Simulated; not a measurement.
# MnBiAuTe4, RPBE with spin-orbit coupling: a self-consistent calculation at fixed positions

Program: an electronic-structure code (development build), plane waves with its own PAW datasets. The cell is a crystal's, with a point defect. It was generated, and needn't be a real material.

## Input

Lengths are in Å, energies in eV and positions fractional. Keys for the starting density, mixing and convergence are left out.

```yaml
crystal:
  lattice:
    - [2.158421, 3.672238, -0.01966]
    - [-2.077687, 3.625626, 0.052397]
    - [-0.253651, -2.373147, 13.380943]
  atoms:
    - { symbol: Mn, position: [0.954374, 0.995384, 0.998248] }
    - { symbol: Bi, position: [0.44756, 0.385753, 0.279231] }
    - { symbol: Au, position: [0.570167, 0.546616, 0.71648] }
    - { symbol: Te, position: [0.087817, 0.174628, 0.399152] }
    - { symbol: Te, position: [0.878002, 0.845091, 0.602406] }
    - { symbol: Te, position: [0.367078, 0.281053, 0.88649] }
    - { symbol: Te, position: [0.682711, 0.711534, 0.120957] }
kpoints:
  mp_grid: { grid: [5, 5, 2], shift: [0.5, 0.0, 0.5] }
magnetization:
  noncollinear: true
  spin_orbit: true
scf:
  occupations: { method: fermi_dirac, width: 0.1247 }
hamiltonian:
  pseudopotentials: { kind: paw_fr }
  xc: rpbe
basis:
  ecutwfc: 420
```

## Result

- Free energy: -57522.4955 eV per cell, -8217.4994 eV per atom (its zero depends on the PAW datasets)
- Energy extrapolated to zero smearing: -57522.2499 eV per cell
- Valence electrons: 113
- k-points at the start of the run: 25
- Spin: spinor wavefunctions, with every site's spin moment under 0.01 μB

Electrons near each atom are the smooth valence density's integral over a sphere (radii in Å: Mn 1.40, Bi 1.40, Au 1.40, Te 1.40). The spheres may overlap, only waves up to 11 Å⁻¹ are summed, and the values aren't ionic charges.

| Atom | Electrons |
|---|---|
| Mn 1 | 14.12 |
| Bi 2 | 12.89 |
| Au 3 | 17.67 |
| Te 4 | 14.13 |
| Te 5 | 13.95 |
| Te 6 | 14.02 |
| Te 7 | 14.06 |

Long-wave Fourier components of the smooth valence density, as its integral over the cell times exp(-iG·r), in electrons:

| h k l | d, Å | Re | Im |
|---|---|---|---|
| 0 0 1 | 13.386 | 6.25 | 3.70 |
| 0 0 2 | 6.693 | -2.93 | -2.33 |
| 0 0 3 | 4.462 | 20.8 | -1.64 |
| 1 0 0 | 3.674 | -4.85 | 9.72 |
| 1 0 -1 | 3.653 | -2.81 | 7.91 |
| 1 1 -1 | 3.630 | 5.32 | -0.43 |
| 0 1 0 | 3.623 | -2.17 | -2.72 |
| 1 1 0 | 3.595 | 7.93 | 4.54 |
| 0 1 -1 | 3.548 | 9.79 | 5.19 |
| 0 1 1 | 3.449 | -3.31 | -3.48 |
| 1 0 1 | 3.442 | -11.2 | -3.17 |
| 1 1 -2 | 3.418 | -3.06 | 3.98 |
| 1 0 -2 | 3.391 | 0.33 | -0.03 |
| 0 0 4 | 3.346 | -11.0 | 6.42 |

This state isn't known to be the ground state.
